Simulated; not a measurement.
# BiN2Th2, LDA: a self-consistent calculation at fixed positions

Program: an electronic-structure code (development build), plane waves with its own PAW datasets. The cell is strained, with displaced atoms. It was generated, and needn't be a real material.

## Input

Lengths are in Å, energies in eV and positions fractional. Keys for the starting density, mixing and convergence are left out.

```yaml
crystal:
  lattice:
    - [-0.013385, 4.125625, -0.01094]
    - [4.08031, -0.013385, 0.005668]
    - [2.023991, 2.074403, -6.846537]
  atoms:
    - { symbol: Bi, position: [0.022998, 0.046296, 0.975504] }
    - { symbol: "N", position: [0.268555, 0.784142, 0.476572] }
    - { symbol: "N", position: [0.735823, 0.219935, 0.489909] }
    - { symbol: Th, position: [0.262579, 0.380323, 0.316761] }
    - { symbol: Th, position: [0.711237, 0.636171, 0.70444] }
kpoints:
  mp_grid: { grid: [5, 5, 3], shift: [0.5, 0.5, 0.0] }
magnetization:
  spin_polarized: false
scf:
  occupations: { method: fermi_dirac }
  lower_state_search: "off"
hamiltonian:
  pseudopotentials: { kind: paw }
  xc: lda
basis:
  ecutwfc: 420
```

## Result

- Free energy: -38583.9789 eV per cell, -7716.7958 eV per atom (its zero depends on the PAW datasets)
- Energy extrapolated to zero smearing: -38583.9120 eV per cell
- Valence electrons: 49
- k-points at the start of the run: 38
- Spin: not polarised

Electrons near each atom are the smooth valence density's integral over a sphere (radii in Å: Bi 1.40, N 1.02, Th 1.40). The spheres may overlap, only waves up to 11 Å⁻¹ are summed, and the values aren't ionic charges.

| Atom | Electrons |
|---|---|
| Bi 1 | 12.98 |
| N 2 | 4.82 |
| N 3 | 4.83 |
| Th 4 | 8.75 |
| Th 5 | 8.55 |

Long-wave Fourier components of the smooth valence density, as the integral over the cell of the density times exp(-iG·r), in electrons:

| h k l | d, Å | Re | Im |
|---|---|---|---|
| 0 0 1 | 6.844 | -3.08 | 1.41 |
| 1 0 1 | 3.956 | 0.22 | 0.00 |
| 1 0 0 | 3.944 | 7.40 | -1.65 |
| 0 1 0 | 3.913 | 3.17 | -2.53 |
| 0 1 1 | 3.907 | 3.65 | -0.88 |
| 0 0 2 | 3.422 | 8.77 | 5.38 |
| 1 0 2 | 3.068 | 14.0 | 1.02 |
| 1 0 -1 | 3.052 | 16.4 | -1.34 |
| 0 1 -1 | 3.046 | 12.8 | -3.17 |
| 0 1 2 | 3.037 | 16.6 | -1.15 |
| 1 -1 0 | 2.910 | 6.67 | 1.97 |
| 1 1 1 | 2.892 | 7.58 | -2.86 |
| 1 -1 1 | 2.684 | 14.3 | 2.75 |
| 1 -1 -1 | 2.673 | 8.24 | -1.68 |

This state isn't known to be the ground state.
